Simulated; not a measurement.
# Ni2Ga4Ba2, r2SCAN: a self-consistent calculation at fixed positions

Program: an electronic-structure code (development build), plane waves with its own PAW datasets. The cell is a known structure type with other elements put in, then strained and with its atoms displaced. It was generated, and needn't be a real material.

## Input

Lengths are in Å, energies in eV and positions fractional. Keys for the starting density, mixing and convergence are left out.

```yaml
crystal:
  lattice:
    - [4.255148, 0.009688, 0.005264]
    - [2.107279, -9.246359, 0.081926]
    - [-0.00519, 0.037318, -4.295315]
  atoms:
    - { symbol: Ni, position: [0.42857, 0.148755, 0.481439] }
    - { symbol: Ni, position: [0.559651, 0.82962, 0.502526] }
    - { symbol: Ga, position: [0.952598, 0.99163, 0.491614] }
    - { symbol: Ba, position: [0.125804, 0.727557, 0.968382] }
    - { symbol: Ba, position: [0.885225, 0.275943, 0.029721] }
    - { symbol: Ga, position: [0.2792, 0.429267, 0.529338] }
    - { symbol: Ga, position: [0.690682, 0.584409, 0.489791] }
    - { symbol: Ga, position: [0.459546, 0.005347, 0.020596] }
kpoints:
  mp_grid: { grid: [4, 2, 4], shift: [0.0, 0.0, 0.5] }
magnetization:
  spin_polarized: false
scf:
  occupations: { method: fermi_dirac }
  lower_state_search: "off"
hamiltonian:
  pseudopotentials: { kind: paw }
  xc: r2scan
basis:
  ecutwfc: 500
```

## Result

- Free energy: -38782.4921 eV per cell, -4847.8115 eV per atom (its zero depends on the PAW datasets)
- Energy extrapolated to zero smearing: -38782.3933 eV per cell
- Valence electrons: 108
- k-points at the start of the run: 16
- Spin: not polarised

Electrons near each atom are the smooth valence density's integral over a sphere (radii in Å: Ni 1.38, Ga 1.40, Ba 1.40). The spheres may overlap, only waves up to 11 Å⁻¹ are summed, and the values aren't ionic charges.

| Atom | Electrons |
|---|---|
| Ni 1 | 17.63 |
| Ni 2 | 17.71 |
| Ga 3 | 12.08 |
| Ba 4 | 7.49 |
| Ba 5 | 7.44 |
| Ga 6 | 12.10 |
| Ga 7 | 12.23 |
| Ga 8 | 12.06 |

Long-wave Fourier components of the smooth valence density, as its integral over the cell times exp(-iG·r), in electrons:

| h k l | d, Å | Re | Im |
|---|---|---|---|
| 0 1 0 | 9.250 | 18.9 | 2.49 |
| 0 2 0 | 4.625 | 9.05 | -2.22 |
| 0 0 1 | 4.295 | -41.4 | -2.17 |
| 1 0 0 | 4.151 | -26.3 | -1.44 |
| 1 1 0 | 4.143 | -24.1 | -1.85 |
| 0 1 -1 | 3.921 | 2.76 | 1.01 |
| 0 1 1 | 3.870 | -2.11 | -6.86 |
| 1 -1 0 | 3.510 | 2.17 | 1.76 |
| 1 2 0 | 3.495 | 4.81 | 2.71 |
| 0 2 -1 | 3.175 | -2.53 | 1.65 |
| 0 2 1 | 3.120 | -8.82 | 0.50 |
| 0 3 0 | 3.083 | -7.47 | -4.96 |
| 1 1 -1 | 2.991 | 15.1 | -4.21 |
| 1 0 1 | 2.987 | 19.4 | -2.07 |

This state isn't known to be the ground state.
